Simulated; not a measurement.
# C4, PBE: a self-consistent calculation at fixed positions

Program: an electronic-structure code (development build), plane waves with its own PAW datasets. The cell is strained, with displaced atoms. It was generated, and needn't be a real material.

## Input

Lengths are in Å, energies in eV and positions fractional. Keys for the starting density, mixing and convergence are left out.

```yaml
crystal:
  lattice:
    - [2.424422, 0.058134, -0.044308]
    - [-1.161866, 2.207937, -0.019876]
    - [-0.1208, -0.132317, 6.92689]
  atoms:
    - { symbol: C, position: [0.055003, 0.009737, 0.989832] }
    - { symbol: C, position: [0.03535, 0.973879, 0.489312] }
    - { symbol: C, position: [0.244906, 0.627159, 0.002904] }
    - { symbol: C, position: [0.731509, 0.361083, 0.502088] }
kpoints:
  mp_grid: { grid: [8, 8, 3], shift: [0.5, 0.0, 0.5] }
magnetization:
  spin_polarized: false
scf:
  occupations: { method: fermi_dirac }
  lower_state_search: "off"
hamiltonian:
  pseudopotentials: { kind: paw }
  xc: pbe
basis:
  ecutwfc: 420
```

## Result

- Free energy: -1001.1571 eV per cell, -250.2893 eV per atom (its zero depends on the PAW datasets)
- Energy extrapolated to zero smearing: -1001.1510 eV per cell
- Valence electrons: 16
- k-points at the start of the run: 96
- Spin: not polarised

Electrons near each atom are the smooth valence density's integral over a sphere (radii in Å: C 1.06). The spheres may overlap, only waves up to 11 Å⁻¹ are summed, and the values aren't ionic charges.

| Atom | Electrons |
|---|---|
| C 1 | 4.81 |
| C 2 | 4.65 |
| C 3 | 4.81 |
| C 4 | 4.66 |

Long-wave Fourier components of the smooth valence density, as its integral over the cell times exp(-iG·r), in electrons:

| h k l | d, Å | Re | Im |
|---|---|---|---|
| 0 0 1 | 6.920 | -0.01 | -0.03 |
| 0 0 2 | 3.460 | 10.4 | 0.52 |
| 0 0 3 | 2.307 | 0.02 | -0.04 |
| 0 1 0 | 2.234 | 1.06 | 0.16 |
| 1 0 0 | 2.171 | 2.78 | -0.87 |
| 0 1 -1 | 2.149 | -0.08 | 1.93 |
| 0 1 1 | 2.104 | 0.01 | 1.85 |
| 1 0 -1 | 2.100 | 0.20 | -3.00 |
| 1 -1 0 | 2.090 | 0.58 | -1.06 |
| 1 0 1 | 2.043 | 0.14 | -2.86 |
| 1 -1 -1 | 2.007 | -0.08 | 1.80 |
| 1 -1 1 | 1.993 | -0.05 | 1.78 |
| 0 1 -2 | 1.909 | 0.76 | -0.21 |
| 1 0 -2 | 1.880 | 1.98 | -0.91 |

This state isn't known to be the ground state.
